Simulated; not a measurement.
# Pb2CoTeSe6, PBE: a self-consistent calculation at fixed positions

Program: an electronic-structure code (development build), plane waves with its own PAW datasets. The cell is a known structure type with other elements put in, then strained and with its atoms displaced. It was generated, and needn't be a real material.

## Input

Lengths are in Å, energies in eV and positions fractional. Keys for the starting density, mixing and convergence are left out.

```yaml
crystal:
  lattice:
    - [-3.450748, 3.267374, 4.759461]
    - [3.554482, -3.224521, 4.802522]
    - [3.369518, 3.14329, -4.729149]
  atoms:
    - { symbol: Pb, position: [0.209182, 0.772792, 0.541223] }
    - { symbol: Pb, position: [0.709121, 0.219043, 0.448178] }
    - { symbol: Co, position: [0.066506, 0.04897, 0.025298] }
    - { symbol: Te, position: [0.514307, 0.519418, 0.013796] }
    - { symbol: Se, position: [0.234823, 0.238265, 0.460592] }
    - { symbol: Se, position: [0.199198, 0.699351, 0.935204] }
    - { symbol: Se, position: [0.75701, 0.730941, 0.462014] }
    - { symbol: Se, position: [0.788888, 0.305991, 0.026843] }
    - { symbol: Se, position: [0.222554, 0.220735, 0.958846] }
    - { symbol: Se, position: [0.73184, 0.802894, 0.03584] }
kpoints:
  mp_grid: { grid: [4, 3, 4], shift: [0.5, 0.5, 0.5] }
magnetization:
  spin_polarized: false
scf:
  occupations: { method: fermi_dirac }
  lower_state_search: "off"
hamiltonian:
  pseudopotentials: { kind: paw }
  xc: pbe
basis:
  ecutwfc: 420
```

## Result

- Free energy: -68725.7502 eV per cell, -6872.5750 eV per atom (its zero depends on the PAW datasets)
- Energy extrapolated to zero smearing: -68725.6514 eV per cell
- Valence electrons: 157
- k-points at the start of the run: 24
- Spin: not polarised

Electrons near each atom are the smooth valence density's integral over a sphere (radii in Å: Pb 1.40, Co 1.39, Te 1.40, Se 1.40). The spheres may overlap, only waves up to 11 Å⁻¹ are summed, and the values aren't ionic charges.

| Atom | Electrons |
|---|---|
| Pb 1 | 11.90 |
| Pb 2 | 11.81 |
| Co 3 | 17.72 |
| Te 4 | 15.06 |
| Se 5 | 15.35 |
| Se 6 | 15.23 |
| Se 7 | 15.64 |
| Se 8 | 15.24 |
| Se 9 | 15.74 |
| Se 10 | 15.25 |

Long-wave Fourier components of the smooth valence density, as its integral over the cell times exp(-iG·r), in electrons:

| h k l | d, Å | Re | Im |
|---|---|---|---|
| 0 1 0 | 5.665 | 2.55 | -3.36 |
| 1 0 -1 | 5.550 | -12.5 | -5.60 |
| 1 0 0 | 5.347 | 11.5 | -4.55 |
| 0 1 -1 | 5.300 | 4.70 | -1.80 |
| 1 1 -1 | 4.780 | 30.0 | -21.9 |
| 1 -1 0 | 4.761 | 32.6 | -3.69 |
| 0 0 1 | 4.646 | 32.6 | -7.04 |
| 1 -1 -1 | 3.461 | 14.6 | 17.9 |
| 0 2 -1 | 3.386 | 18.2 | -1.37 |
| 1 1 0 | 3.368 | 8.97 | -10.5 |
| 2 0 -1 | 3.360 | 12.6 | -11.5 |
| 1 1 -2 | 3.296 | 14.9 | -0.01 |
| 1 -1 1 | 3.204 | 15.4 | -2.40 |
| 1 -2 0 | 2.941 | 13.9 | 3.97 |

This state isn't known to be the ground state.
